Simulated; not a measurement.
# LuPt, a composed functional: a self-consistent calculation at fixed positions

Program: an electronic-structure code (development build), plane waves with its own PAW datasets. The cell is a known structure type with other elements put in, at an estimated volume. It was generated, and needn't be a real material.

## Input

Lengths are in Å, energies in eV and positions fractional. Keys for the starting density, mixing and convergence are left out.

```yaml
crystal:
  lattice:
    - [3.375689, 0.0, 0.0]
    - [0.0, 3.375689, 0.0]
    - [0.0, 0.0, 3.375689]
  atoms:
    - { symbol: Lu, position: [0.0, 0.0, 0.0] }
    - { symbol: Pt, position: [0.5, 0.5, 0.5] }
kpoints:
  mp_grid: { grid: [3, 3, 3], shift: [0, 0, 0] }
magnetization:
  spin_polarized: false
scf:
  occupations: { method: methfessel_paxton, width: 0.2057 }
hamiltonian:
  pseudopotentials: { kind: paw }
  xc:
    exchange: pbe
    correlation: pbe
    exx: { coeff: 0.455, omega: 0.317 }
basis:
  ecutwfc: 420
```

## Result

The hybrid ran on the mesh above. Its free energy and density were then corrected to a 5×5×5 mesh, by adding the change that a PBE run showed between the two meshes.

- Free energy: -27261.9305 eV per cell, -13630.9652 eV per atom (its zero depends on the PAW datasets)
- Valence electrons: 43
- k-points at the start of the run: 4
- Spin: not polarised

Electrons near each atom are the smooth valence density's integral over a sphere (radii in Å: Lu 1.40, Pt 1.40). The spheres may overlap, only waves up to 11 Å⁻¹ are summed, and the values aren't ionic charges.

| Atom | Electrons |
|---|---|
| Lu 1 | 22.92 |
| Pt 2 | 17.18 |

Long-wave Fourier components of the smooth valence density, as the integral over the cell of the density times exp(-iG·r), in electrons:

| h k l | d, Å | Re | Im |
|---|---|---|---|
| 0 0 1 | 3.376 | 6.18 | 0.00 |
| 0 1 0 | 3.376 | 6.18 | 0.00 |
| 1 0 0 | 3.376 | 6.18 | 0.00 |
| 0 1 1 | 2.387 | 23.1 | 0.00 |
| 0 1 -1 | 2.387 | 23.1 | 0.00 |
| 1 0 1 | 2.387 | 23.1 | 0.00 |
| 1 0 -1 | 2.387 | 23.1 | 0.00 |
| 1 1 0 | 2.387 | 23.1 | 0.00 |
| 1 -1 0 | 2.387 | 23.1 | 0.00 |
| 1 1 1 | 1.949 | 6.30 | 0.00 |
| 1 1 -1 | 1.949 | 6.30 | 0.00 |
| 1 -1 1 | 1.949 | 6.30 | 0.00 |
| 1 -1 -1 | 1.949 | 6.30 | 0.00 |
| 0 0 2 | 1.688 | 14.7 | 0.00 |

This state isn't known to be the ground state.
